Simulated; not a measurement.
# Na15Mg8Sn8, r2SCAN: a self-consistent calculation at fixed positions

Program: an electronic-structure code (development build), plane waves with its own PAW datasets. The cell is a crystal's, with a point defect. It was generated, and needn't be a real material.

## Input

Lengths are in Å, energies in eV and positions fractional. Keys for the starting density, mixing and convergence are left out.

```yaml
crystal:
  lattice:
    - [10.237624, 0.238541, 0.172829]
    - [-4.912229, 8.213472, -0.080749]
    - [0.172792, 0.006541, 10.437589]
  atoms:
    - { symbol: Na, position: [0.112216, 0.296671, 0.585483] }
    - { symbol: Na, position: [0.182449, 0.843295, 0.60141] }
    - { symbol: Na, position: [0.61746, 0.283102, 0.59076] }
    - { symbol: Na, position: [0.645547, 0.867337, 0.571709] }
    - { symbol: Na, position: [0.391795, 0.701598, 0.090382] }
    - { symbol: Na, position: [0.812023, 0.150001, 0.073673] }
    - { symbol: Na, position: [0.84728, 0.673626, 0.13528] }
    - { symbol: Na, position: [0.184255, 0.279658, 0.896617] }
    - { symbol: Na, position: [0.188906, 0.851588, 0.923553] }
    - { symbol: Na, position: [0.688709, 0.360202, 0.901891] }
    - { symbol: Na, position: [0.667518, 0.81652, 0.918204] }
    - { symbol: Na, position: [0.360988, 0.201751, 0.407505] }
    - { symbol: Na, position: [0.291027, 0.663106, 0.410712] }
    - { symbol: Na, position: [0.860208, 0.150464, 0.422835] }
    - { symbol: Na, position: [0.799118, 0.628996, 0.435807] }
    - { symbol: Mg, position: [0.965913, 0.028904, 0.262444] }
    - { symbol: Mg, position: [0.982195, 0.536082, 0.21668] }
    - { symbol: Mg, position: [0.471037, 0.987522, 0.266385] }
    - { symbol: Mg, position: [0.435105, 0.475269, 0.270238] }
    - { symbol: Mg, position: [0.963297, 0.983698, 0.78319] }
    - { symbol: Mg, position: [0.028405, 0.539284, 0.743385] }
    - { symbol: Mg, position: [0.49993, 0.013699, 0.763965] }
    - { symbol: Mg, position: [0.498647, 0.504124, 0.754983] }
    - { symbol: Sn, position: [0.160574, 0.330478, 0.273976] }
    - { symbol: Sn, position: [0.18302, 0.834948, 0.258521] }
    - { symbol: Sn, position: [0.659817, 0.354766, 0.249823] }
    - { symbol: Sn, position: [0.687055, 0.859998, 0.237551] }
    - { symbol: Sn, position: [0.307966, 0.144321, 0.763356] }
    - { symbol: Sn, position: [0.286931, 0.643058, 0.768347] }
    - { symbol: Sn, position: [0.842494, 0.188635, 0.774229] }
    - { symbol: Sn, position: [0.81885, 0.622395, 0.770482] }
kpoints:
  mp_grid: { grid: [2, 2, 2], shift: [0.5, 0.5, 0.0] }
magnetization:
  spin_polarized: false
scf:
  occupations: { method: fermi_dirac }
  lower_state_search: "off"
hamiltonian:
  pseudopotentials: { kind: paw }
  xc: r2scan
basis:
  ecutwfc: 500
```

## Result

- Free energy: -86049.5456 eV per cell, -2775.7918 eV per atom (its zero depends on the PAW datasets)
- Energy extrapolated to zero smearing: -86049.4378 eV per cell
- Valence electrons: 327
- k-points at the start of the run: 4
- Spin: not polarised

Electrons near each atom are the smooth valence density's integral over a sphere (radii in Å: Na 1.40, Mg 1.40, Sn 1.40). The spheres may overlap, only waves up to 11 Å⁻¹ are summed, and the values aren't ionic charges.

| Atom | Electrons |
|---|---|
| Na 1 | 8.27 |
| Na 2 | 8.29 |
| Na 3 | 8.26 |
| Na 4 | 8.21 |
| Na 5 | 8.27 |
| Na 6 | 8.28 |
| Na 7 | 8.36 |
| Na 8 | 8.36 |
| Na 9 | 8.29 |
| Na 10 | 8.39 |
| Na 11 | 8.26 |
| Na 12 | 8.29 |
| Na 13 | 8.31 |
| Na 14 | 8.33 |
| Na 15 | 8.24 |
| Mg 16 | 9.06 |
| Mg 17 | 8.91 |
| Mg 18 | 8.90 |
| Mg 19 | 8.96 |
| Mg 20 | 8.86 |
| Mg 21 | 9.16 |
| Mg 22 | 8.85 |
| Mg 23 | 8.79 |
| Sn 24 | 12.44 |
| Sn 25 | 12.39 |
| Sn 26 | 12.29 |
| Sn 27 | 12.39 |
| Sn 28 | 12.37 |
| Sn 29 | 12.39 |
| Sn 30 | 12.32 |
| Sn 31 | 12.37 |

Long-wave Fourier components of the smooth valence density, as its integral over the cell times exp(-iG·r), in electrons:

| h k l | d, Å | Re | Im |
|---|---|---|---|
| 0 0 1 | 10.433 | -3.19 | 4.57 |
| 1 0 0 | 8.906 | 5.10 | 4.07 |
| 1 -1 0 | 8.532 | -7.82 | 5.22 |
| 0 1 0 | 8.326 | -0.02 | 2.57 |
| 1 0 1 | 6.873 | 8.70 | 12.8 |
| 1 -1 1 | 6.697 | 7.22 | -1.40 |
| 1 0 -1 | 6.678 | -1.86 | 8.89 |
| 1 -1 -1 | 6.516 | -8.93 | 6.37 |
| 0 1 1 | 6.508 | 8.26 | 12.5 |
| 0 1 -1 | 6.507 | -8.63 | 11.4 |
| 0 0 2 | 5.217 | -106 | 26.1 |
| 2 -1 0 | 5.112 | 4.48 | 14.6 |
| 1 1 0 | 4.979 | 6.29 | -1.27 |
| 1 -2 0 | 4.783 | -9.13 | 33.4 |

This state isn't known to be the ground state.
